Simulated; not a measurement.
# Tm4InGe4Ni2, PBE: a self-consistent calculation at fixed positions

Program: an electronic-structure code (development build), plane waves with its own PAW datasets. The cell is disordered. It was generated, and needn't be a real material.

## Input

Lengths are in Å, energies in eV and positions fractional. Keys for the starting density, mixing and convergence are left out.

```yaml
crystal:
  lattice:
    - [6.480392, -0.115011, 0.578759]
    - [0.211715, 5.944226, -0.715675]
    - [0.369451, -0.343717, 6.217518]
  atoms:
    - { symbol: Tm, position: [0.482404, 0.517538, 0.907273] }
    - { symbol: Tm, position: [0.738195, 0.762576, 0.36484] }
    - { symbol: Tm, position: [0.931929, 0.29444, 0.043152] }
    - { symbol: Tm, position: [0.338307, 0.970741, 0.732094] }
    - { symbol: In, position: [0.65167, 0.262698, 0.461065] }
    - { symbol: Ge, position: [0.190343, 0.848849, 0.315013] }
    - { symbol: Ge, position: [0.368527, 0.50876, 0.364711] }
    - { symbol: Ge, position: [0.990439, 0.145947, 0.578112] }
    - { symbol: Ge, position: [0.424903, 0.117988, 0.168011] }
    - { symbol: Ni, position: [0.812823, 0.833347, 0.879281] }
    - { symbol: Ni, position: [0.023495, 0.55507, 0.588939] }
kpoints:
  mp_grid: { grid: [3, 3, 3], shift: [0.5, 0.5, 0.5] }
magnetization:
  spin_polarized: false
scf:
  occupations: { method: fermi_dirac }
  lower_state_search: "off"
hamiltonian:
  pseudopotentials: { kind: paw }
  xc: pbe
basis:
  ecutwfc: 420
```

## Result

- Free energy: -86102.7455 eV per cell, -7827.5223 eV per atom (its zero depends on the PAW datasets)
- Energy extrapolated to zero smearing: -86102.0114 eV per cell
- Valence electrons: 197
- k-points at the start of the run: 14
- Spin: not polarised

Electrons near each atom are the smooth valence density's integral over a sphere (radii in Å: Tm 1.40, In 1.40, Ge 1.40, Ni 1.38). The spheres may overlap, only waves up to 11 Å⁻¹ are summed, and the values aren't ionic charges.

| Atom | Electrons |
|---|---|
| Tm 1 | 20.92 |
| Tm 2 | 20.97 |
| Tm 3 | 20.85 |
| Tm 4 | 20.97 |
| In 5 | 11.88 |
| Ge 6 | 13.17 |
| Ge 7 | 13.25 |
| Ge 8 | 13.12 |
| Ge 9 | 13.10 |
| Ni 10 | 17.29 |
| Ni 11 | 17.52 |

Long-wave Fourier components of the smooth valence density, as its integral over the cell times exp(-iG·r), in electrons:

| h k l | d, Å | Re | Im |
|---|---|---|---|
| 1 0 0 | 6.431 | -0.22 | 5.54 |
| 0 0 1 | 6.074 | -10.1 | 2.46 |
| 0 1 0 | 5.899 | -0.81 | 8.29 |
| 1 0 1 | 4.795 | -6.84 | 13.2 |
| 0 1 -1 | 4.658 | 1.43 | -18.2 |
| 1 1 0 | 4.421 | -3.05 | -11.4 |
| 1 -1 0 | 4.277 | 8.19 | -2.08 |
| 1 0 -1 | 4.114 | -16.9 | 0.12 |
| 1 -1 1 | 3.945 | 14.0 | 8.77 |
| 0 1 1 | 3.905 | -4.48 | -8.62 |
| 1 1 -1 | 3.620 | -4.39 | -9.52 |
| 1 1 1 | 3.531 | 16.1 | -14.0 |
| 2 0 0 | 3.216 | 11.9 | 39.0 |
| 1 -1 -1 | 3.173 | 12.3 | 11.2 |

This state isn't known to be the ground state.
